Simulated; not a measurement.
# Ni3Zr, PBE with spin-orbit coupling: a self-consistent calculation at fixed positions

Program: an electronic-structure code (development build), plane waves with its own PAW datasets. The cell is a known structure type with other elements put in, at an estimated volume. It was generated, and needn't be a real material.

## Input

Lengths are in Å, energies in eV and positions fractional. Keys for the starting density, mixing and convergence are left out.

```yaml
crystal:
  lattice:
    - [3.629341, 0.0, 0.0]
    - [0.0, 3.629341, 0.0]
    - [0.0, 0.0, 3.54048]
  atoms:
    - { symbol: Ni, position: [0.0, 0.5, 0.5], spin: 2, spin_axis: [0.0, 0.0, 1.0] }
    - { symbol: Ni, position: [0.5, 0.0, 0.5], spin: 2, spin_axis: [0.0, 0.0, 1.0] }
    - { symbol: Ni, position: [0.5, 0.5, 0.0], spin: 2, spin_axis: [0.0, 0.0, 1.0] }
    - { symbol: Zr, position: [0.0, 0.0, 0.0] }
kpoints:
  mp_grid: { grid: [5, 5, 5], shift: [0.0, 0.0, 0.0] }
magnetization:
  noncollinear: true
  spin_orbit: true
scf:
  occupations: { method: fermi_dirac }
hamiltonian:
  pseudopotentials: { kind: paw_fr }
  xc: pbe
basis:
  ecutwfc: 420
```

## Result

- Free energy: -21706.0394 eV per cell, -5426.5098 eV per atom (its zero depends on the PAW datasets)
- Energy extrapolated to zero smearing: -21706.0285 eV per cell
- Valence electrons: 66
- k-points at the start of the run: 18
- Spin: spinor wavefunctions, with every site's spin moment under 0.01 μB

Electrons near each atom are the smooth valence density's integral over a sphere (radii in Å: Ni 1.38, Zr 1.40). The spheres may overlap, only waves up to 11 Å⁻¹ are summed, and the values aren't ionic charges.

| Atom | Electrons |
|---|---|
| Ni 1 | 18.21 |
| Ni 2 | 18.21 |
| Ni 3 | 18.19 |
| Zr 4 | 10.75 |

Long-wave Fourier components of the smooth valence density, as the integral over the cell of the density times exp(-iG·r), in electrons:

| h k l | d, Å | Re | Im |
|---|---|---|---|
| 0 1 0 | 3.629 | -7.53 | 0.00 |
| 1 0 0 | 3.629 | -7.53 | 0.00 |
| 0 0 1 | 3.541 | -7.55 | 0.00 |
| 1 1 0 | 2.566 | -7.66 | 0.00 |
| 1 -1 0 | 2.566 | -7.66 | 0.00 |
| 0 1 1 | 2.534 | -7.65 | 0.00 |
| 0 1 -1 | 2.534 | -7.65 | 0.00 |
| 1 0 1 | 2.534 | -7.65 | 0.00 |
| 1 0 -1 | 2.534 | -7.65 | 0.00 |
| 1 1 1 | 2.078 | 35.7 | 0.00 |
| 1 1 -1 | 2.078 | 35.7 | 0.00 |
| 1 -1 1 | 2.078 | 35.7 | 0.00 |
| 1 -1 -1 | 2.078 | 35.7 | 0.00 |
| 0 2 0 | 1.815 | 31.2 | 0.00 |

This state isn't known to be the ground state.
